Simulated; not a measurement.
# Na3F6PH4Pt, r2SCAN: a self-consistent calculation at fixed positions

Program: an electronic-structure code (development build), plane waves with its own PAW datasets. The cell is a stack of two films. It was generated, and needn't be a real material.

## Input

Lengths are in Å, energies in eV and positions fractional. Keys for the starting density, mixing and convergence are left out.

```yaml
crystal:
  lattice:
    - [5.150699, -0.075098, 0.040802]
    - [-2.527395, 4.477485, -0.084654]
    - [0.072382, -0.131639, 9.15507]
  atoms:
    - { symbol: Na, position: [0.507707, 0.1394, 0.309705] }
    - { symbol: F, position: [0.699907, 0.944529, 0.159534] }
    - { symbol: F, position: [0.130959, 0.97907, 0.150948] }
    - { symbol: F, position: [0.322272, 0.338129, 0.446595] }
    - { symbol: F, position: [0.903226, 0.361319, 0.434138] }
    - { symbol: F, position: [0.323, 0.76359, 0.44766] }
    - { symbol: F, position: [0.700094, 0.552483, 0.151881] }
    - { symbol: P, position: [0.841508, 0.806114, 0.045353] }
    - { symbol: H, position: [0.343089, 0.81783, 0.828674] }
    - { symbol: H, position: [0.904658, 0.398386, 0.848643] }
    - { symbol: H, position: [0.061311, 0.228475, 0.64898] }
    - { symbol: H, position: [0.482524, 0.638267, 0.659159] }
    - { symbol: Pt, position: [0.177981, 0.517011, 0.753319] }
    - { symbol: Na, position: [0.520617, 0.173837, 0.653911] }
    - { symbol: Na, position: [0.840542, 0.821746, 0.855156] }
kpoints:
  mp_grid: { grid: [4, 4, 2], shift: [0.0, 0.5, 0.5] }
magnetization:
  spin_polarized: false
scf:
  occupations: { method: fermi_dirac, width: 0.06 }
  lower_state_search: "off"
hamiltonian:
  pseudopotentials: { kind: paw }
  xc: r2scan
basis:
  ecutwfc: 500
```

## Result

- Free energy: -22675.5336 eV per cell, -1511.7022 eV per atom (its zero depends on the PAW datasets)
- Energy extrapolated to zero smearing: -22675.4551 eV per cell
- Valence electrons: 96
- k-points at the start of the run: 16
- Spin: not polarised

Electrons near each atom are the smooth valence density's integral over a sphere (radii in Å: Na 1.40, F 0.96, P 1.39, H 0.66, Pt 1.40). The spheres may overlap, only waves up to 11 Å⁻¹ are summed, and the values aren't ionic charges.

| Atom | Electrons |
|---|---|
| Na 1 | 8.67 |
| F 2 | 6.86 |
| F 3 | 6.83 |
| F 4 | 6.54 |
| F 5 | 6.52 |
| F 6 | 6.52 |
| F 7 | 6.91 |
| P 8 | 8.71 |
| H 9 | 0.82 |
| H 10 | 0.81 |
| H 11 | 0.71 |
| H 12 | 0.69 |
| Pt 13 | 17.64 |
| Na 14 | 8.25 |
| Na 15 | 9.12 |

Long-wave Fourier components of the smooth valence density, as its integral over the cell times exp(-iG·r), in electrons:

| h k l | d, Å | Re | Im |
|---|---|---|---|
| 0 0 1 | 9.151 | -6.20 | 0.64 |
| 0 0 2 | 4.576 | -15.8 | -0.29 |
| 1 -1 0 | 4.462 | -5.68 | 1.09 |
| 1 0 0 | 4.449 | -3.09 | -3.73 |
| 0 1 0 | 4.439 | -2.90 | -0.46 |
| 1 -1 1 | 4.056 | 5.26 | -8.00 |
| 0 1 -1 | 4.040 | 12.0 | 34.5 |
| 1 0 -1 | 4.002 | 0.08 | 7.01 |
| 1 0 1 | 4.000 | 23.3 | 25.1 |
| 1 -1 -1 | 3.967 | 32.1 | 2.69 |
| 0 1 1 | 3.950 | 4.53 | 2.76 |
| 1 -1 2 | 3.240 | -1.34 | -7.54 |
| 0 1 -2 | 3.233 | 1.34 | 7.94 |
| 1 0 -2 | 3.191 | -4.12 | -3.70 |

This state isn't known to be the ground state.
